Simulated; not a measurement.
# Ba4Ti2Cl2O4, r2SCAN: a self-consistent calculation at fixed positions

Program: an electronic-structure code (development build), plane waves with its own PAW datasets. The cell is a known structure type with other elements put in, at an estimated volume. It was generated, and needn't be a real material.

## Input

Lengths are in Å, energies in eV and positions fractional. Keys for the starting density, mixing and convergence are left out.

```yaml
crystal:
  lattice:
    - [2.1052391, 3.64638579, 0.0]
    - [-4.2104782, 4.86184772, 9.6441286]
    - [2.1052391, 1.21546193, 9.6441286]
  atoms:
    - { symbol: Ba, position: [0.37875, 0.87375, 0.36875] }
    - { symbol: Ba, position: [0.87875, 0.37375, 0.86875] }
    - { symbol: Ba, position: [0.12125, 0.62625, 0.13125] }
    - { symbol: Ba, position: [0.62125, 0.12625, 0.63125] }
    - { symbol: Ti, position: [0.25, 0.25, 0.25], spin: 1.0 }
    - { symbol: Ti, position: [0.75, 0.75, 0.75], spin: -1.0 }
    - { symbol: Cl, position: [0.0, 0.0, 0.0] }
    - { symbol: Cl, position: [0.5, 0.5, 0.5] }
    - { symbol: O, position: [0.3415, 0.2195, 0.0975] }
    - { symbol: O, position: [0.8415, 0.7195, 0.5975] }
    - { symbol: O, position: [0.1585, 0.2805, 0.4025] }
    - { symbol: O, position: [0.6585, 0.7805, 0.9025] }
kpoints:
  mp_grid: { grid: [5, 3, 3], shift: [0.0, 0.0, 0.0] }
magnetization:
  spin_polarized: true
scf:
  occupations: { method: fermi_dirac }
hamiltonian:
  pseudopotentials: { kind: paw }
  xc: r2scan
basis:
  ecutwfc: 500
```

## Result

- Free energy: -33327.0329 eV per cell, -2777.2527 eV per atom (its zero depends on the PAW datasets)
- Energy extrapolated to zero smearing: -33326.9945 eV per cell
- Valence electrons: 102
- k-points at the start of the run: 23
- Spin: collinear
- Total spin moment of the cell: about 0.0 μB

Electrons near each atom are the smooth valence density's integral over a sphere (radii in Å: Ba 1.40, Ti 1.40, Cl 1.28, O 0.95). The spheres may overlap, only waves up to 11 Å⁻¹ are summed, and the values aren't ionic charges. The spin moments are the program's own, from other spheres that don't overlap.

| Atom | Electrons | Spin moment, μB |
|---|---|---|
| Ba 1 | 7.43 | -0.01 |
| Ba 2 | 7.43 | 0.01 |
| Ba 3 | 7.43 | -0.01 |
| Ba 4 | 7.43 | 0.01 |
| Ti 5 | 11.84 | 0.58 |
| Ti 6 | 11.84 | -0.58 |
| Cl 7 | 6.23 | 0.00 |
| Cl 8 | 6.23 | 0.00 |
| O 9 | 5.81 | -0.03 |
| O 10 | 5.81 | 0.03 |
| O 11 | 5.81 | -0.03 |
| O 12 | 5.81 | 0.03 |

Long-wave Fourier components of the smooth valence density, as its integral over the cell times exp(-iG·r), in electrons:

| h k l | d, Å | Re | Im |
|---|---|---|---|
| 0 1 1 | 9.644 | -17.5 | 0.00 |
| 0 2 2 | 4.822 | -9.32 | 0.00 |
| 1 0 1 | 3.618 | -26.7 | 0.00 |
| 1 1 0 | 3.618 | -26.7 | 0.00 |
| 0 2 0 | 3.618 | -26.6 | 0.00 |
| 1 2 1 | 3.536 | 21.3 | 0.00 |
| 1 -1 0 | 3.536 | 21.3 | 0.00 |
| 0 1 -1 | 3.536 | 21.2 | 0.00 |
| 1 1 2 | 3.256 | 39.7 | 0.00 |
| 1 0 -1 | 3.256 | 39.7 | 0.00 |
| 0 3 1 | 3.256 | 39.7 | 0.00 |
| 0 3 3 | 3.215 | 8.23 | 0.00 |
| 1 3 2 | 3.085 | -2.05 | 0.00 |
| 1 -2 -1 | 3.085 | -2.05 | 0.00 |

This state isn't known to be the ground state.
